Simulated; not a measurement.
# SAg, PBE: a self-consistent calculation at fixed positions

Program: an electronic-structure code (development build), plane waves with its own PAW datasets. The system is an isolated atom, molecule or cluster in a periodic box.

## Input

Lengths are in Å, energies in eV and positions fractional. Keys for the starting density, mixing and convergence are left out.

```yaml
crystal:
  lattice:
    - [11.406929, 0.0, 0.0]
    - [0.0, 8.525221, 0.0]
    - [0.0, 0.0, 9.412111]
  atoms:
    - { symbol: S, position: [0.989572, 0.373558, 0.279757] }
    - { symbol: Ag, position: [0.22047, 0.294766, 0.215109] }
kpoints:
  mp_grid: { grid: [1, 1, 1], shift: [0.0, 0.0, 0.0] }
magnetization:
  spin_polarized: false
scf:
  occupations: { method: fermi_dirac }
  lower_state_search: "off"
hamiltonian:
  pseudopotentials: { kind: paw }
  xc: pbe
basis:
  ecutwfc: 420
```

## Result

- Free energy: -8488.7347 eV per cell, -4244.3674 eV per atom (its zero depends on the PAW datasets)
- Energy extrapolated to zero smearing: -8488.6221 eV per cell
- Valence electrons: 25
- k-points at the start of the run: 1
- Spin: not polarised

Electrons near each atom are the smooth valence density's integral over a sphere (radii in Å: S 1.32, Ag 1.40). The spheres may overlap, only waves up to 11 Å⁻¹ are summed, and the values aren't ionic charges.

| Atom | Electrons |
|---|---|
| S 1 | 4.84 |
| Ag 2 | 17.74 |

Long-wave Fourier components of the smooth valence density, as its integral over the cell times exp(-iG·r), in electrons:

| h k l | d, Å | Re | Im |
|---|---|---|---|
| 1 0 0 | 11.407 | 9.33 | -17.5 |
| 0 0 1 | 9.412 | 2.81 | -23.1 |
| 0 1 0 | 8.525 | -8.85 | -21.0 |
| 1 0 1 | 7.260 | -16.6 | -12.2 |
| 1 0 -1 | 7.260 | 16.1 | 4.71 |
| 1 1 0 | 6.829 | -20.6 | -2.35 |
| 1 -1 0 | 6.829 | 11.4 | 11.4 |
| 0 1 1 | 6.319 | -19.8 | 5.25 |
| 0 1 -1 | 6.319 | 19.1 | -11.0 |
| 2 0 0 | 5.704 | -10.6 | -5.58 |
| 1 1 1 | 5.527 | -5.00 | 20.1 |
| 1 1 -1 | 5.527 | -0.96 | -18.1 |
| 1 -1 1 | 5.527 | 14.3 | -9.85 |
| 1 -1 -1 | 5.527 | -6.64 | 11.9 |

This state isn't known to be the ground state.
